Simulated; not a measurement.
# KPrTe2, BLYP: a self-consistent calculation at fixed positions

Program: an electronic-structure code (development build), plane waves with its own PAW datasets. The cell is a known structure type with other elements put in, then strained and with its atoms displaced. It was generated, and needn't be a real material.

## Input

Lengths are in Å, energies in eV and positions fractional. Keys for the starting density, mixing and convergence are left out.

```yaml
crystal:
  lattice:
    - [2.299748, 3.957914, -0.032002]
    - [-2.302251, 3.959359, -0.034754]
    - [0.005883, -2.709791, 8.455465]
  atoms:
    - { symbol: K, position: [0.458313, 0.545389, 0.532748] }
    - { symbol: Pr, position: [0.028679, 0.993214, 0.021364] }
    - { symbol: Te, position: [0.261319, 0.194258, 0.780822] }
    - { symbol: Te, position: [0.721307, 0.655963, 0.187365] }
kpoints:
  mp_grid: { grid: [5, 5, 2], shift: [0.0, 0.0, 0.0] }
magnetization:
  spin_polarized: false
scf:
  occupations: { method: fermi_dirac, width: 0.0427 }
  lower_state_search: "off"
hamiltonian:
  pseudopotentials: { kind: paw }
  xc: blyp
basis:
  ecutwfc: 420
```

## Result

- Free energy: -22496.3584 eV per cell, -5624.0896 eV per atom (its zero depends on the PAW datasets)
- Energy extrapolated to zero smearing: -22496.2887 eV per cell
- Valence electrons: 54
- k-points at the start of the run: 26
- Spin: not polarised

Electrons near each atom are the smooth valence density's integral over a sphere (radii in Å: K 1.40, Pr 1.40, Te 1.40). The spheres may overlap, only waves up to 11 Å⁻¹ are summed, and the values aren't ionic charges.

| Atom | Electrons |
|---|---|
| K 1 | 7.85 |
| Pr 2 | 10.46 |
| Te 3 | 14.23 |
| Te 4 | 14.35 |

Long-wave Fourier components of the smooth valence density, as its integral over the cell times exp(-iG·r), in electrons:

| h k l | d, Å | Re | Im |
|---|---|---|---|
| 0 0 1 | 8.432 | 11.9 | 1.06 |
| 0 0 2 | 4.216 | -6.06 | -8.71 |
| 0 1 0 | 3.926 | -0.80 | 0.76 |
| 1 0 0 | 3.925 | -1.37 | -3.13 |
| 1 1 -1 | 3.921 | 0.55 | -1.62 |
| 0 1 -1 | 3.807 | -7.53 | -7.30 |
| 1 0 -1 | 3.802 | -9.57 | 3.39 |
| 1 1 0 | 3.760 | -5.65 | -12.1 |
| 1 1 -2 | 3.381 | 30.3 | 9.24 |
| 1 0 1 | 3.356 | 30.4 | 1.25 |
| 0 1 1 | 3.354 | 27.3 | 7.09 |
| 0 1 -2 | 3.143 | -8.05 | -1.21 |
| 1 0 -2 | 3.138 | -6.82 | -1.49 |
| 1 1 1 | 3.092 | -7.48 | -6.29 |

This state isn't known to be the ground state.
